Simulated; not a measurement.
# NbNaS2, r2SCAN: a self-consistent calculation at fixed positions

Program: an electronic-structure code (development build), plane waves with its own PAW datasets. The cell is a known structure type with other elements put in, at an estimated volume. It was generated, and needn't be a real material.

## Input

Lengths are in Å, energies in eV and positions fractional. Keys for the starting density, mixing and convergence are left out.

```yaml
crystal:
  lattice:
    - [1.751222, 3.033203, 0.0]
    - [-1.751222, 3.033203, 0.0]
    - [-1.751222, 1.011064, 6.926135]
  atoms:
    - { symbol: Nb, position: [0.0, 0.0, 0.0] }
    - { symbol: Na, position: [0.5, 0.0, 0.5] }
    - { symbol: S, position: [0.274, 0.452, 0.822] }
    - { symbol: S, position: [0.726, 0.548, 0.178] }
kpoints:
  mp_grid: { grid: [6, 6, 3], shift: [0.0, 0.0, 0.5] }
magnetization:
  spin_polarized: false
scf:
  occupations: { method: methfessel_paxton, width: 0.0605 }
  lower_state_search: "off"
hamiltonian:
  pseudopotentials: { kind: paw }
  xc: r2scan
basis:
  ecutwfc: 500
```

## Result

- Free energy: -7867.7275 eV per cell, -1966.9319 eV per atom (its zero depends on the PAW datasets)
- Energy extrapolated to zero smearing: -7867.7274 eV per cell
- Valence electrons: 34
- k-points at the start of the run: 34
- Spin: not polarised

Electrons near each atom are the smooth valence density's integral over a sphere (radii in Å: Nb 1.40, Na 1.40, S 1.32). The spheres may overlap, only waves up to 11 Å⁻¹ are summed, and the values aren't ionic charges.

| Atom | Electrons |
|---|---|
| Nb 1 | 11.82 |
| Na 2 | 8.21 |
| S 3 | 5.74 |
| S 4 | 5.74 |

Long-wave Fourier components of the smooth valence density, as the integral over the cell of the density times exp(-iG·r), in electrons:

| h k l | d, Å | Re | Im |
|---|---|---|---|
| 0 0 1 | 6.926 | 7.57 | 0.00 |
| 0 0 2 | 3.463 | 10.6 | 0.00 |
| 0 1 1 | 3.001 | -0.61 | 0.00 |
| 1 1 0 | 3.001 | -0.61 | 0.00 |
| 1 0 0 | 3.001 | -0.61 | 0.00 |
| 0 1 0 | 2.912 | 8.30 | 0.00 |
| 1 1 1 | 2.912 | 8.30 | 0.00 |
| 1 0 -1 | 2.912 | 8.30 | 0.00 |
| 0 1 2 | 2.619 | 15.4 | 0.00 |
| 1 0 1 | 2.619 | 15.4 | 0.00 |
| 1 1 -1 | 2.619 | 15.4 | 0.00 |
| 0 1 -1 | 2.450 | -3.19 | 0.00 |
| 1 1 2 | 2.450 | -3.19 | 0.00 |
| 1 0 -2 | 2.450 | -3.19 | 0.00 |

This state isn't known to be the ground state.
